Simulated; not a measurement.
# Hg2Ge2Ca, r2SCAN: a self-consistent calculation at fixed positions

Program: an electronic-structure code (development build), plane waves with its own PAW datasets. The cell is a known structure type with other elements put in, at an estimated volume. It was generated, and needn't be a real material.

## Input

Lengths are in Å, energies in eV and positions fractional. Keys for the starting density, mixing and convergence are left out.

```yaml
crystal:
  lattice:
    - [0.0, 4.469986, 0.0]
    - [4.469986, 0.0, 0.0]
    - [2.234993, 2.234993, -5.64168]
  atoms:
    - { symbol: Hg, position: [0.75, 0.25, 0.5] }
    - { symbol: Hg, position: [0.25, 0.75, 0.5] }
    - { symbol: Ge, position: [0.389, 0.389, 0.222] }
    - { symbol: Ge, position: [0.611, 0.611, 0.778] }
    - { symbol: Ca, position: [0.0, 0.0, 0.0] }
kpoints:
  mp_grid: { grid: [4, 4, 3], shift: [0.0, 0.0, 0.5] }
magnetization:
  spin_polarized: false
scf:
  occupations: { method: fermi_dirac }
  lower_state_search: "off"
hamiltonian:
  pseudopotentials: { kind: paw }
  xc: r2scan
basis:
  ecutwfc: 500
```

## Result

- Free energy: -38083.8621 eV per cell, -7616.7724 eV per atom (its zero depends on the PAW datasets)
- Energy extrapolated to zero smearing: -38083.8383 eV per cell
- Valence electrons: 78
- k-points at the start of the run: 17
- Spin: not polarised

Electrons near each atom are the smooth valence density's integral over a sphere (radii in Å: Hg 1.40, Ge 1.40, Ca 1.40). The spheres may overlap, only waves up to 11 Å⁻¹ are summed, and the values aren't ionic charges.

| Atom | Electrons |
|---|---|
| Hg 1 | 18.72 |
| Hg 2 | 18.72 |
| Ge 3 | 13.00 |
| Ge 4 | 13.00 |
| Ca 5 | 8.30 |

Long-wave Fourier components of the smooth valence density, as its integral over the cell times exp(-iG·r), in electrons:

| h k l | d, Å | Re | Im |
|---|---|---|---|
| 0 0 1 | 5.642 | -22.2 | 0.00 |
| 0 1 0 | 4.156 | -10.4 | 0.00 |
| 0 1 1 | 4.156 | -10.4 | 0.00 |
| 1 0 0 | 4.156 | -10.4 | 0.00 |
| 1 0 1 | 4.156 | -10.4 | 0.00 |
| 1 1 1 | 3.161 | -0.50 | 0.00 |
| 1 -1 0 | 3.161 | -0.50 | 0.00 |
| 0 1 2 | 2.878 | 14.8 | 0.00 |
| 0 1 -1 | 2.878 | 14.8 | 0.00 |
| 1 0 2 | 2.878 | 14.8 | 0.00 |
| 1 0 -1 | 2.878 | 14.8 | 0.00 |
| 0 0 2 | 2.821 | 11.3 | 0.00 |
| 1 1 0 | 2.757 | 31.6 | 0.00 |
| 1 1 2 | 2.757 | 31.6 | 0.00 |

This state isn't known to be the ground state.
